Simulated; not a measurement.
# RbHgN3O6, a composed functional: a self-consistent calculation at fixed positions

Program: an electronic-structure code (development build), plane waves with its own PAW datasets. The cell matches entry 1010349 of the Crystallography Open Database, at 1.000 times its volume per atom.

## Input

Lengths are in Å, energies in eV and positions fractional. Keys for the starting density, mixing and convergence are left out.

```yaml
crystal:
  lattice:
    - [5.450501, 0.0, 0.0]
    - [0.0, 5.450501, 0.0]
    - [0.0, 0.0, 5.450501]
  atoms:
    - { symbol: Rb, position: [0.0, 0.0, 0.0] }
    - { symbol: Hg, position: [0.5, 0.5, 0.5] }
    - { symbol: "N", position: [0.0, 0.5, 0.5] }
    - { symbol: "N", position: [0.5, 0.0, 0.5] }
    - { symbol: "N", position: [0.5, 0.5, 0.0] }
    - { symbol: O, position: [0.0, 0.24, 0.5] }
    - { symbol: O, position: [0.0, 0.76, 0.5] }
    - { symbol: O, position: [0.5, 0.0, 0.24] }
    - { symbol: O, position: [0.5, 0.0, 0.76] }
    - { symbol: O, position: [0.24, 0.5, 0.0] }
    - { symbol: O, position: [0.76, 0.5, 0.0] }
kpoints:
  mp_grid: { grid: [4, 4, 4], shift: [0.0, 0.0, 0.0] }
magnetization:
  spin_polarized: false
scf:
  occupations: { method: methfessel_paxton, width: 0.0968 }
  lower_state_search: "off"
hamiltonian:
  pseudopotentials: { kind: paw }
  xc:
    exchange: { pbe: { weight: 1.0, kappa: 0.724, mu: 0.1424 } }
    correlation: { pbe: { weight: 1.0, beta: 0.037 } }
basis:
  ecutwfc: 420
```

## Result

- Free energy: -21435.2890 eV per cell, -1948.6626 eV per atom (its zero depends on the PAW datasets)
- Energy extrapolated to zero smearing: -21435.2902 eV per cell
- Valence electrons: 80
- k-points at the start of the run: 11
- Spin: not polarised

Electrons near each atom are the smooth valence density's integral over a sphere (radii in Å: Rb 1.40, Hg 1.40, N 1.02, O 0.95). The spheres may overlap, only waves up to 11 Å⁻¹ are summed, and the values aren't ionic charges.

| Atom | Electrons |
|---|---|
| Rb 1 | 7.46 |
| Hg 2 | 18.48 |
| N 3 | 4.98 |
| N 4 | 4.98 |
| N 5 | 4.98 |
| O 6 | 5.52 |
| O 7 | 5.52 |
| O 8 | 5.52 |
| O 9 | 5.52 |
| O 10 | 5.52 |
| O 11 | 5.52 |

Long-wave Fourier components of the smooth valence density, as its integral over the cell times exp(-iG·r), in electrons:

| h k l | d, Å | Re | Im |
|---|---|---|---|
| 0 0 1 | 5.450 | -13.8 | 0.00 |
| 0 1 0 | 5.450 | -13.8 | 0.00 |
| 1 0 0 | 5.450 | -13.8 | 0.00 |
| 0 1 1 | 3.854 | 6.81 | 0.00 |
| 0 1 -1 | 3.854 | 6.81 | 0.00 |
| 1 0 1 | 3.854 | 6.81 | 0.00 |
| 1 0 -1 | 3.854 | 6.81 | 0.00 |
| 1 1 0 | 3.854 | 6.81 | 0.00 |
| 1 -1 0 | 3.854 | 6.81 | 0.00 |
| 1 1 1 | 3.147 | -0.71 | 0.00 |
| 1 1 -1 | 3.147 | -0.71 | 0.00 |
| 1 -1 1 | 3.147 | -0.71 | 0.00 |
| 1 -1 -1 | 3.147 | -0.71 | 0.00 |
| 0 0 2 | 2.725 | 31.4 | 0.00 |

This state isn't known to be the ground state.
